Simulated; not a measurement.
# H4Y4C2, PBE: a self-consistent calculation at fixed positions

Program: an electronic-structure code (development build), plane waves with its own PAW datasets. The cell is strained, with displaced atoms. It was generated, and needn't be a real material.

## Input

Lengths are in Å, energies in eV and positions fractional. Keys for the starting density, mixing and convergence are left out.

```yaml
crystal:
  lattice:
    - [5.073752, 3.201737, -0.040635]
    - [-1.674583, 3.172868, 0.032098]
    - [-0.059662, 0.026359, 6.060528]
  atoms:
    - { symbol: H, position: [0.175476, 0.489503, 0.604791] }
    - { symbol: H, position: [0.664328, 0.003902, 0.6034] }
    - { symbol: H, position: [0.342148, 0.002534, 0.396389] }
    - { symbol: H, position: [0.82834, 0.517019, 0.390476] }
    - { symbol: "Y", position: [0.164125, 0.502913, 0.227756] }
    - { symbol: "Y", position: [0.661206, 0.012669, 0.233805] }
    - { symbol: "Y", position: [0.330079, 0.015121, 0.769731] }
    - { symbol: "Y", position: [0.835872, 0.527962, 0.785972] }
    - { symbol: C, position: [0.004672, 0.01297, 0.987052] }
    - { symbol: C, position: [0.488462, 0.492232, 0.999016] }
kpoints:
  mp_grid: { grid: [3, 5, 3], shift: [0.0, 0.0, 0.5] }
magnetization:
  spin_polarized: false
scf:
  occupations: { method: fermi_dirac }
  lower_state_search: "off"
hamiltonian:
  pseudopotentials: { kind: paw }
  xc: pbe
basis:
  ecutwfc: 420
```

## Result

- Free energy: -15964.7303 eV per cell, -1596.4730 eV per atom (its zero depends on the PAW datasets)
- Energy extrapolated to zero smearing: -15964.6903 eV per cell
- Valence electrons: 56
- k-points at the start of the run: 23
- Spin: not polarised

Electrons near each atom are the smooth valence density's integral over a sphere (radii in Å: H 0.66, Y 1.40, C 1.06). The spheres may overlap, only waves up to 11 Å⁻¹ are summed, and the values aren't ionic charges.

| Atom | Electrons |
|---|---|
| H 1 | 0.70 |
| H 2 | 0.69 |
| H 3 | 0.70 |
| H 4 | 0.69 |
| Y 5 | 9.05 |
| Y 6 | 9.03 |
| Y 7 | 9.09 |
| Y 8 | 9.07 |
| C 9 | 3.76 |
| C 10 | 3.73 |

Long-wave Fourier components of the smooth valence density, as its integral over the cell times exp(-iG·r), in electrons:

| h k l | d, Å | Re | Im |
|---|---|---|---|
| 0 0 1 | 6.059 | 9.76 | 0.17 |
| 1 0 0 | 5.981 | 0.01 | -0.62 |
| 1 0 -1 | 4.287 | 0.37 | -0.53 |
| 1 0 1 | 4.227 | 0.94 | 0.58 |
| 0 1 0 | 3.576 | 0.05 | -0.28 |
| 1 1 0 | 3.180 | -8.78 | 1.09 |
| 0 1 1 | 3.105 | -1.42 | 0.16 |
| 0 1 -1 | 3.055 | -0.13 | -0.62 |
| 0 0 2 | 3.030 | -14.6 | 1.52 |
| 2 0 0 | 2.991 | -6.83 | -0.01 |
| 1 -1 0 | 2.970 | -6.39 | -0.88 |
| 1 1 1 | 2.826 | 19.1 | -1.24 |
| 1 1 -1 | 2.805 | -10.3 | 0.59 |
| 1 0 -2 | 2.718 | 1.18 | -0.61 |

This state isn't known to be the ground state.
